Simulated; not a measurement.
# I2Ag2, revPBE: a self-consistent calculation at fixed positions

Program: an electronic-structure code (development build), plane waves with its own PAW datasets. The cell is strained, with displaced atoms. It was generated, and needn't be a real material.

## Input

Lengths are in Å, energies in eV and positions fractional. Keys for the starting density, mixing and convergence are left out.

```yaml
crystal:
  lattice:
    - [2.366982, 4.088323, 0.017994]
    - [-2.35524, 4.081544, -0.001811]
    - [0.032365, 0.015268, 7.650555]
  atoms:
    - { symbol: I, position: [0.325498, 0.335445, 0.99779] }
    - { symbol: I, position: [0.688447, 0.639653, 0.497131] }
    - { symbol: Ag, position: [0.325546, 0.332284, 0.621511] }
    - { symbol: Ag, position: [0.671658, 0.655655, 0.131127] }
kpoints:
  mp_grid: { grid: [5, 5, 3], shift: [0.5, 0.0, 0.0] }
magnetization:
  spin_polarized: false
scf:
  occupations: { method: gaussian, width: 0.0148 }
  lower_state_search: "off"
hamiltonian:
  pseudopotentials: { kind: paw }
  xc: revpbe
basis:
  ecutwfc: 420
```

## Result

- Free energy: -30232.5241 eV per cell, -7558.1310 eV per atom (its zero depends on the PAW datasets)
- Energy extrapolated to zero smearing: -30232.5241 eV per cell
- Valence electrons: 72
- k-points at the start of the run: 38
- Spin: not polarised

Electrons near each atom are the smooth valence density's integral over a sphere (radii in Å: I 1.40, Ag 1.40). The spheres may overlap, only waves up to 11 Å⁻¹ are summed, and the values aren't ionic charges.

| Atom | Electrons |
|---|---|
| I 1 | 15.10 |
| I 2 | 15.11 |
| Ag 3 | 17.94 |
| Ag 4 | 17.95 |

Long-wave Fourier components of the smooth valence density, as its integral over the cell times exp(-iG·r), in electrons:

| h k l | d, Å | Re | Im |
|---|---|---|---|
| 0 0 1 | 7.650 | -0.75 | -0.81 |
| 1 0 0 | 4.093 | -24.5 | 0.33 |
| 1 1 0 | 4.085 | -27.8 | -1.14 |
| 0 1 0 | 4.083 | -30.3 | -1.74 |
| 0 0 2 | 3.825 | 23.7 | -28.4 |
| 1 0 1 | 3.623 | 17.5 | -3.11 |
| 0 1 -1 | 3.610 | -16.3 | -3.08 |
| 1 1 1 | 3.609 | -17.3 | 2.55 |
| 1 1 -1 | 3.598 | 18.1 | 3.52 |
| 1 0 -1 | 3.595 | -19.0 | -3.96 |
| 0 1 1 | 3.594 | 18.6 | -1.03 |
| 1 0 2 | 2.808 | -7.94 | 9.98 |
| 0 1 -2 | 2.799 | -10.1 | -14.4 |
| 1 1 2 | 2.798 | -9.81 | 12.8 |

This state isn't known to be the ground state.
